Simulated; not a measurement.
# ZnTiO3, PBE: a self-consistent calculation at fixed positions

Program: an electronic-structure code (development build), plane waves with its own PAW datasets. The cell is a known structure type with other elements put in, then strained and with its atoms displaced. It was generated, and needn't be a real material.

## Input

Lengths are in Å, energies in eV and positions fractional. Keys for the starting density, mixing and convergence are left out.

```yaml
crystal:
  lattice:
    - [3.836931, 0.0823, 0.020023]
    - [0.0823, 3.592919, 0.064878]
    - [0.020023, 0.064878, 3.389276]
  atoms:
    - { symbol: Zn, position: [0.951064, 0.050234, 0.992011] }
    - { symbol: Ti, position: [0.481639, 0.446002, 0.496429] }
    - { symbol: O, position: [0.067406, 0.98317, 0.486943] }
    - { symbol: O, position: [0.495135, 0.033707, 0.022453] }
    - { symbol: O, position: [0.020557, 0.52441, 0.019361] }
kpoints:
  mp_grid: { grid: [5, 5, 5], shift: [0.5, 0.5, 0.0] }
magnetization:
  spin_polarized: false
scf:
  occupations: { method: fermi_dirac }
  lower_state_search: "off"
hamiltonian:
  pseudopotentials: { kind: paw }
  xc: pbe
basis:
  ecutwfc: 420
```

## Result

- Free energy: -7517.3158 eV per cell, -1503.4632 eV per atom (its zero depends on the PAW datasets)
- Energy extrapolated to zero smearing: -7517.2600 eV per cell
- Valence electrons: 42
- k-points at the start of the run: 63
- Spin: not polarised

Electrons near each atom are the smooth valence density's integral over a sphere (radii in Å: Zn 1.40, Ti 1.40, O 0.95). The spheres may overlap, only waves up to 11 Å⁻¹ are summed, and the values aren't ionic charges.

| Atom | Electrons |
|---|---|
| Zn 1 | 14.26 |
| Ti 2 | 10.47 |
| O 3 | 5.78 |
| O 4 | 5.74 |
| O 5 | 5.74 |

Long-wave Fourier components of the smooth valence density, as the integral over the cell of the density times exp(-iG·r), in electrons:

| h k l | d, Å | Re | Im |
|---|---|---|---|
| 1 0 0 | 3.834 | 5.19 | -1.07 |
| 0 1 0 | 3.588 | 5.93 | -5.36 |
| 0 0 1 | 3.387 | 5.84 | -1.39 |
| 1 1 0 | 2.679 | 9.61 | 3.52 |
| 1 -1 0 | 2.564 | 7.90 | 0.00 |
| 1 0 1 | 2.551 | 9.48 | 4.41 |
| 1 0 -1 | 2.526 | 10.1 | 3.76 |
| 0 1 1 | 2.510 | 9.09 | -0.78 |
| 0 1 -1 | 2.419 | 8.72 | -1.04 |
| 1 1 1 | 2.138 | -7.29 | 0.98 |
| 1 1 -1 | 2.067 | -7.20 | -0.64 |
| 1 -1 -1 | 2.064 | -7.99 | 4.98 |
| 1 -1 1 | 2.025 | -8.64 | 6.33 |
| 2 0 0 | 1.917 | 17.0 | 1.97 |

This state isn't known to be the ground state.
